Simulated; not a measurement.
# O10V4Li2, r2SCAN: a self-consistent calculation at fixed positions

Program: an electronic-structure code (development build), plane waves with its own PAW datasets. The cell is strained, with displaced atoms. It was generated, and needn't be a real material.

## Input

Lengths are in Å, energies in eV and positions fractional. Keys for the starting density, mixing and convergence are left out.

```yaml
crystal:
  lattice:
    - [-11.2392942, 0.15576865, 0.01458005]
    - [0.06628698, -4.88007224, 1.80177273]
    - [-0.07095813, 4.8847031, 1.81450819]
  atoms:
    - { symbol: O, position: [0.87238772, 0.95367995, 0.04149894] }
    - { symbol: O, position: [0.1275754, 0.0337485, 0.9348915] }
    - { symbol: O, position: [0.37183809, 0.04546796, 0.95257718] }
    - { symbol: O, position: [0.62735996, 0.96052646, 0.06335342] }
    - { symbol: V, position: [0.601209, 0.79277842, 0.20647707] }
    - { symbol: V, position: [0.39981472, 0.20119143, 0.78686387] }
    - { symbol: V, position: [0.09852843, 0.2004703, 0.78755026] }
    - { symbol: V, position: [0.90023452, 0.79713039, 0.21132246] }
    - { symbol: O, position: [0.93026736, 0.24375726, 0.77000138] }
    - { symbol: O, position: [0.07318175, 0.74878149, 0.23029354] }
    - { symbol: O, position: [0.42768186, 0.77732277, 0.25094902] }
    - { symbol: O, position: [0.5714563, 0.2450874, 0.76770479] }
    - { symbol: Li, position: [0.25203565, 0.88420492, 0.10950249] }
    - { symbol: Li, position: [0.74825626, 0.10454569, 0.88143398] }
    - { symbol: O, position: [0.74988942, 0.71121899, 0.28649327] }
    - { symbol: O, position: [0.25117019, 0.28613087, 0.70996445] }
kpoints:
  mp_grid: { grid: [2, 5, 5], shift: [0.0, 0.5, 0.5] }
magnetization:
  spin_polarized: false
scf:
  occupations: { method: fermi_dirac, width: 0.0195 }
  lower_state_search: "off"
hamiltonian:
  pseudopotentials: { kind: paw }
  xc: r2scan
basis:
  ecutwfc: 500
```

## Result

- Free energy: -17778.5343 eV per cell, -1111.1584 eV per atom (its zero depends on the PAW datasets)
- Energy extrapolated to zero smearing: -17778.5278 eV per cell
- Valence electrons: 118
- k-points at the start of the run: 26
- Spin: not polarised

Electrons near each atom are the smooth valence density's integral over a sphere (radii in Å: O 0.95, V 1.40, Li 1.40). The spheres may overlap, only waves up to 11 Å⁻¹ are summed, and the values aren't ionic charges.

| Atom | Electrons |
|---|---|
| O 1 | 5.70 |
| O 2 | 5.77 |
| O 3 | 5.76 |
| O 4 | 5.84 |
| V 5 | 14.41 |
| V 6 | 14.18 |
| V 7 | 14.28 |
| V 8 | 13.94 |
| O 9 | 5.82 |
| O 10 | 5.81 |
| O 11 | 5.81 |
| O 12 | 5.82 |
| Li 13 | 3.15 |
| Li 14 | 3.13 |
| O 15 | 5.78 |
| O 16 | 5.77 |

Long-wave Fourier components of the smooth valence density, as its integral over the cell times exp(-iG·r), in electrons:

| h k l | d, Å | Re | Im |
|---|---|---|---|
| 1 0 0 | 11.236 | 0.06 | -0.03 |
| 2 0 0 | 5.618 | 10.6 | 0.01 |
| 0 1 -1 | 4.881 | -48.4 | -0.17 |
| 1 -1 1 | 4.523 | 10.4 | 0.90 |
| 1 1 -1 | 4.432 | -10.2 | -0.83 |
| 3 0 0 | 3.745 | 0.87 | -0.14 |
| 2 -1 1 | 3.737 | -14.4 | 0.69 |
| 2 1 -1 | 3.635 | -14.2 | 0.19 |
| 0 0 1 | 3.394 | 29.1 | 0.34 |
| 0 1 0 | 3.388 | 30.8 | 0.35 |
| 1 0 1 | 3.260 | 23.1 | 1.33 |
| 1 -1 0 | 3.251 | 20.8 | -0.84 |
| 1 0 -1 | 3.238 | -22.1 | -0.18 |
| 1 1 0 | 3.237 | -21.8 | -0.08 |

This state isn't known to be the ground state.
